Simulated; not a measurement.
# LaBAl2Ru2, r2SCAN: a self-consistent calculation at fixed positions

Program: an electronic-structure code (development build), plane waves with its own PAW datasets. The cell is a slab in vacuum. It was generated, and needn't be a real material.

## Input

Lengths are in Å, energies in eV and positions fractional. Keys for the starting density, mixing and convergence are left out.

```yaml
crystal:
  lattice:
    - [4.187385, 0.0, 0.0]
    - [0.00857, 5.635404, 0.0]
    - [0.0, 0.0, 19.19702191]
  atoms:
    - { symbol: La, position: [0.012427, 0.495265, 0.55722299] }
    - { symbol: B, position: [0.993477, 0.035054, 0.55447968] }
    - { symbol: Al, position: [0.507259, 0.270935, 0.44277701] }
    - { symbol: Al, position: [0.515872, 0.727882, 0.45183703] }
    - { symbol: Ru, position: [0.472312, 0.000699, 0.55006295] }
    - { symbol: Ru, position: [0.965372, 0.011225, 0.44725667] }
kpoints:
  mp_grid: { grid: [4, 3, 1], shift: [0.5, 0.0, 0.0] }
magnetization:
  spin_polarized: false
scf:
  occupations: { method: fermi_dirac, width: 0.1136 }
  lower_state_search: "off"
hamiltonian:
  pseudopotentials: { kind: paw }
  xc: r2scan
efield:
  axis: 3
  dipole_correction: true
basis:
  ecutwfc: 500
```

## Result

- Free energy: -19281.2931 eV per cell, -3213.5488 eV per atom (its zero depends on the PAW datasets)
- Energy extrapolated to zero smearing: -19281.2082 eV per cell
- Valence electrons: 52
- k-points at the start of the run: 6
- Spin: not polarised

Electrons near each atom are the smooth valence density's integral over a sphere (radii in Å: La 1.40, B 1.15, Al 1.40, Ru 1.40). The spheres may overlap, only waves up to 11 Å⁻¹ are summed, and the values aren't ionic charges.

| Atom | Electrons |
|---|---|
| La 1 | 8.18 |
| B 2 | 3.00 |
| Al 3 | 2.20 |
| Al 4 | 2.24 |
| Ru 5 | 15.34 |
| Ru 6 | 15.27 |

Long-wave Fourier components of the smooth valence density, as its integral over the cell times exp(-iG·r), in electrons:

| h k l | d, Å | Re | Im |
|---|---|---|---|
| 0 0 1 | 19.197 | -48.2 | 2.57 |
| 0 0 2 | 9.598 | 37.9 | -4.61 |
| 0 0 3 | 6.399 | -24.0 | 5.76 |
| 0 1 0 | 5.635 | 21.7 | -1.83 |
| 0 1 1 | 5.407 | -20.5 | -0.08 |
| 0 1 -1 | 5.407 | -20.2 | 3.40 |
| 0 1 2 | 4.860 | 17.0 | 1.87 |
| 0 1 -2 | 4.860 | 16.6 | -4.28 |
| 0 0 4 | 4.799 | 9.66 | -5.94 |
| 0 1 3 | 4.229 | -11.9 | -3.10 |
| 0 1 -3 | 4.229 | -11.4 | 4.35 |
| 1 0 0 | 4.187 | 5.57 | 0.34 |
| 1 0 1 | 4.091 | -3.34 | -4.29 |
| 1 0 -1 | 4.091 | -6.79 | 3.68 |

This state isn't known to be the ground state.
